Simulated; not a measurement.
# Cu3AlSe4S, PBE: a self-consistent calculation at fixed positions

Program: an electronic-structure code (development build), plane waves with its own PAW datasets. The cell is a crystal's, with a point defect. It was generated, and needn't be a real material.

## Input

Lengths are in Å, energies in eV and positions fractional. Keys for the starting density, mixing and convergence are left out.

```yaml
crystal:
  lattice:
    - [5.811914, -0.000424, -0.000995]
    - [-0.000424, 5.779603, -0.017087]
    - [-0.000995, -0.017087, 5.73968]
  atoms:
    - { symbol: Cu, position: [0.991858, 0.503879, 0.497919], spin: 1.0 }
    - { symbol: Cu, position: [0.496543, 0.989151, 0.490561], spin: 1.0 }
    - { symbol: Cu, position: [0.494494, 0.501356, 0.004098], spin: 1.0 }
    - { symbol: Al, position: [0.503044, 0.499991, 0.498236] }
    - { symbol: Se, position: [0.260499, 0.24818, 0.256268] }
    - { symbol: Se, position: [0.257934, 0.743233, 0.747371] }
    - { symbol: Se, position: [0.747038, 0.744795, 0.252736] }
    - { symbol: Se, position: [0.751528, 0.249994, 0.744973] }
    - { symbol: S, position: [0.171621, 0.784834, 0.149403] }
kpoints:
  mp_grid: { grid: [3, 3, 3], shift: [0.0, 0.0, 0.0] }
magnetization:
  spin_polarized: true
scf:
  occupations: { method: fermi_dirac }
hamiltonian:
  pseudopotentials: { kind: paw }
  xc: pbe
total_charge: -1
basis:
  ecutwfc: 420
```

## Result

- Free energy: -43184.0290 eV per cell, -4798.2254 eV per atom (its zero depends on the PAW datasets)
- Energy extrapolated to zero smearing: -43183.9734 eV per cell
- Valence electrons: 131
- k-points at the start of the run: 14
- Spin: collinear, with every site's spin moment under 0.01 μB

Electrons near each atom are the smooth valence density's integral over a sphere (radii in Å: Cu 1.40, Al 1.40, Se 1.40, S 1.32). The spheres may overlap, only waves up to 11 Å⁻¹ are summed, and the values aren't ionic charges.

| Atom | Electrons |
|---|---|
| Cu 1 | 18.56 |
| Cu 2 | 18.59 |
| Cu 3 | 18.61 |
| Al 4 | 2.25 |
| Se 5 | 15.13 |
| Se 6 | 15.19 |
| Se 7 | 15.15 |
| Se 8 | 15.08 |
| S 9 | 5.26 |

Long-wave Fourier components of the smooth valence density, as its integral over the cell times exp(-iG·r), in electrons:

| h k l | d, Å | Re | Im |
|---|---|---|---|
| 1 0 0 | 5.812 | -18.9 | -4.19 |
| 0 1 0 | 5.779 | -19.3 | 6.31 |
| 0 0 1 | 5.740 | -18.0 | -5.58 |
| 1 -1 0 | 4.098 | -18.0 | -2.11 |
| 1 1 0 | 4.098 | -11.4 | -0.65 |
| 0 1 -1 | 4.085 | -17.7 | 2.51 |
| 1 0 -1 | 4.085 | -11.2 | -3.27 |
| 1 0 1 | 4.083 | -16.8 | -2.61 |
| 0 1 1 | 4.061 | -11.4 | 0.05 |
| 1 1 -1 | 3.342 | 45.9 | -42.0 |
| 1 -1 1 | 3.342 | 39.7 | -43.8 |
| 1 -1 -1 | 3.329 | 47.1 | 43.6 |
| 1 1 1 | 3.328 | 47.4 | 47.3 |
| 2 0 0 | 2.906 | -0.46 | 3.32 |

This state isn't known to be the ground state.
